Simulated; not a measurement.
# Sm2N2, r2SCAN: a self-consistent calculation at fixed positions

Program: an electronic-structure code (development build), plane waves with its own PAW datasets. The cell is a known structure type with other elements put in, at an estimated volume. It was generated, and needn't be a real material.

## Input

Lengths are in Å, energies in eV and positions fractional. Keys for the starting density, mixing and convergence are left out.

```yaml
crystal:
  lattice:
    - [2.47491287, 2.47491287, 0.0]
    - [-2.47491287, 2.47491287, 0.0]
    - [0.0, 0.0, 4.94982573]
  symmetry: { detect: false, time_reversal: true }
  atoms:
    - { symbol: Sm, position: [0.0, 0.0, 0.0], spin: 5.0 }
    - { symbol: Sm, position: [0.5, 0.5, 0.5], spin: 5.0 }
    - { symbol: "N", position: [0.0, 0.0, 0.5] }
    - { symbol: "N", position: [0.5, 0.5, 0.0] }
kpoints:
  mp_grid: { grid: [5, 5, 4], shift: [0.0, 0.0, 0.5] }
magnetization:
  spin_polarized: true
scf:
  occupations: { method: fermi_dirac }
hamiltonian:
  pseudopotentials: { kind: paw }
  xc: r2scan
basis:
  ecutwfc: 500
```

## Result

- Free energy: -17291.5932 eV per cell, -4322.8983 eV per atom (its zero depends on the PAW datasets)
- Energy extrapolated to zero smearing: -17291.5802 eV per cell
- Valence electrons: 42
- k-points at the start of the run: 50
- Spin: collinear
- Total spin moment of the cell: about 10.0 μB

Electrons near each atom are the smooth valence density's integral over a sphere (radii in Å: Sm 1.40, N 1.02). The spheres may overlap, only waves up to 11 Å⁻¹ are summed, and the values aren't ionic charges. The spin moments are the program's own, from other spheres that don't overlap.

| Atom | Electrons | Spin moment, μB |
|---|---|---|
| Sm 1 | 13.82 | 5.01 |
| Sm 2 | 13.82 | 5.01 |
| N 3 | 4.87 | -0.23 |
| N 4 | 4.87 | -0.25 |

Long-wave Fourier components of the smooth valence density, as its integral over the cell times exp(-iG·r), in electrons:

| h k l | d, Å | Re | Im |
|---|---|---|---|
| 0 1 1 | 2.858 | 9.72 | 0.00 |
| 0 1 -1 | 2.858 | 9.72 | 0.00 |
| 1 0 1 | 2.858 | 9.72 | 0.00 |
| 1 0 -1 | 2.858 | 9.72 | 0.00 |
| 1 1 0 | 2.475 | 19.9 | 0.00 |
| 1 -1 0 | 2.475 | 19.9 | 0.00 |
| 0 0 2 | 2.475 | 19.9 | 0.00 |
| 0 2 0 | 1.750 | 10.7 | 0.00 |
| 2 0 0 | 1.750 | 10.7 | 0.00 |
| 1 1 2 | 1.750 | 10.7 | 0.00 |
| 1 1 -2 | 1.750 | 10.7 | 0.00 |
| 1 -1 2 | 1.750 | 10.7 | 0.00 |
| 1 -1 -2 | 1.750 | 10.7 | 0.00 |
| 1 2 1 | 1.492 | 3.17 | 0.00 |

This state isn't known to be the ground state. An open f shell has many self-consistent states, and a run often ends in a higher one.
